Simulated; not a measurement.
# Hg2Cs4Se4, Hartree-Fock: a self-consistent calculation at fixed positions

Program: an electronic-structure code (development build), plane waves with its own PAW datasets. The cell is strained, with displaced atoms. It was generated, and needn't be a real material.

## Input

Lengths are in Å, energies in eV and positions fractional. Keys for the starting density, mixing and convergence are left out.

```yaml
crystal:
  lattice:
    - [7.816701, -0.025445, 0.092504]
    - [-0.032114, 10.723609, 0.004215]
    - [0.053245, 0.001922, 4.544799]
  atoms:
    - { symbol: Hg, position: [0.504171, 0.500443, 0.99454] }
    - { symbol: Hg, position: [0.00642, 0.999496, 0.020495] }
    - { symbol: Cs, position: [0.389237, 0.840459, 0.503373] }
    - { symbol: Cs, position: [0.605336, 0.168962, 0.481945] }
    - { symbol: Cs, position: [0.885769, 0.666141, 0.499393] }
    - { symbol: Cs, position: [0.107695, 0.327449, 0.504123] }
    - { symbol: Se, position: [0.216943, 0.593076, 0.007453] }
    - { symbol: Se, position: [0.764038, 0.411087, 0.981977] }
    - { symbol: Se, position: [0.716317, 0.908572, 0.998615] }
    - { symbol: Se, position: [0.268019, 0.091738, 0.008744] }
kpoints:
  mp_grid: { grid: [1, 1, 2], shift: [0, 0, 0] }
magnetization:
  spin_polarized: false
scf:
  occupations: { method: cold, width: 0.0223 }
hamiltonian:
  pseudopotentials: { kind: paw }
  xc: hf
basis:
  ecutwfc: 420
```

## Result

The hybrid ran on the mesh above. Its free energy and density were then corrected to a 3×2×4 mesh, by adding the change that a PBE run showed between the two meshes.

- Free energy: -71515.7541 eV per cell, -7151.5754 eV per atom (its zero depends on the PAW datasets)
- Valence electrons: 140
- k-points at the start of the run: 2
- Spin: not polarised

Electrons near each atom are the smooth valence density's integral over a sphere (radii in Å: Hg 1.40, Cs 1.40, Se 1.40). The spheres may overlap, only waves up to 11 Å⁻¹ are summed, and the values aren't ionic charges.

| Atom | Electrons |
|---|---|
| Hg 1 | 18.77 |
| Hg 2 | 18.76 |
| Cs 3 | 6.69 |
| Cs 4 | 6.69 |
| Cs 5 | 6.69 |
| Cs 6 | 6.68 |
| Se 7 | 15.09 |
| Se 8 | 15.28 |
| Se 9 | 15.09 |
| Se 10 | 15.27 |

Long-wave Fourier components of the smooth valence density, as its integral over the cell times exp(-iG·r), in electrons:

| h k l | d, Å | Re | Im |
|---|---|---|---|
| 0 1 0 | 10.723 | 0.37 | 0.07 |
| 1 0 0 | 7.815 | -0.62 | -0.20 |
| 1 -1 0 | 6.335 | 17.5 | -2.54 |
| 1 1 0 | 6.297 | 16.8 | -2.04 |
| 0 2 0 | 5.362 | 45.1 | -0.24 |
| 0 0 1 | 4.544 | 64.4 | -1.61 |
| 1 -2 0 | 4.434 | 36.5 | 3.01 |
| 1 2 0 | 4.408 | -37.6 | -2.34 |
| 0 1 1 | 4.185 | -0.13 | -3.41 |
| 0 1 -1 | 4.182 | -0.59 | 4.62 |
| 1 0 1 | 3.969 | -2.87 | -2.20 |
| 2 0 0 | 3.908 | -15.5 | -7.17 |
| 1 0 -1 | 3.889 | 2.03 | 1.70 |
| 1 -1 1 | 3.725 | 29.4 | -2.90 |

This state isn't known to be the ground state.
